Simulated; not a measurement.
# Ag2YIn, r2SCAN: a self-consistent calculation at fixed positions

Program: an electronic-structure code (development build), plane waves with its own PAW datasets. The cell is a known structure type with other elements put in, at an estimated volume. It was generated, and needn't be a real material.

## Input

Lengths are in Å, energies in eV and positions fractional. Keys for the starting density, mixing and convergence are left out.

```yaml
crystal:
  lattice:
    - [0.0, 3.503846, 3.503846]
    - [3.503846, 0.0, 3.503846]
    - [3.503846, 3.503846, 0.0]
  atoms:
    - { symbol: Ag, position: [0.25, 0.25, 0.25] }
    - { symbol: Ag, position: [0.75, 0.75, 0.75] }
    - { symbol: "Y", position: [0.0, 0.0, 0.0] }
    - { symbol: In, position: [0.5, 0.5, 0.5] }
kpoints:
  mp_grid: { grid: [5, 5, 5], shift: [0.0, 0.0, 0.0] }
magnetization:
  spin_polarized: false
scf:
  occupations: { method: fermi_dirac }
  lower_state_search: "off"
hamiltonian:
  pseudopotentials: { kind: paw }
  xc: r2scan
basis:
  ecutwfc: 500
```

## Result

- Free energy: -24681.0964 eV per cell, -6170.2741 eV per atom (its zero depends on the PAW datasets)
- Energy extrapolated to zero smearing: -24681.0737 eV per cell
- Valence electrons: 62
- k-points at the start of the run: 10
- Spin: not polarised

Electrons near each atom are the smooth valence density's integral over a sphere (radii in Å: Ag 1.40, Y 1.40, In 1.40). The spheres may overlap, only waves up to 11 Å⁻¹ are summed, and the values aren't ionic charges.

| Atom | Electrons |
|---|---|
| Ag 1 | 18.13 |
| Ag 2 | 18.13 |
| Y 3 | 8.82 |
| In 4 | 11.45 |

Long-wave Fourier components of the smooth valence density, as the integral over the cell of the density times exp(-iG·r), in electrons:

| h k l | d, Å | Re | Im |
|---|---|---|---|
| 0 1 0 | 4.046 | -2.50 | 0.00 |
| 1 0 0 | 4.046 | -2.50 | 0.00 |
| 0 0 1 | 4.046 | -2.50 | 0.00 |
| 1 1 1 | 4.046 | -2.50 | 0.00 |
| 1 1 0 | 3.504 | -13.3 | 0.00 |
| 0 1 1 | 3.504 | -13.3 | 0.00 |
| 1 0 1 | 3.504 | -13.3 | 0.00 |
| 1 -1 0 | 2.478 | 31.7 | 0.00 |
| 0 1 -1 | 2.478 | 31.7 | 0.00 |
| 1 0 -1 | 2.478 | 31.7 | 0.00 |
| 1 2 1 | 2.478 | 31.7 | 0.00 |
| 2 1 1 | 2.478 | 31.7 | 0.00 |
| 1 1 2 | 2.478 | 31.7 | 0.00 |
| 1 2 0 | 2.113 | -1.93 | 0.00 |

This state isn't known to be the ground state.
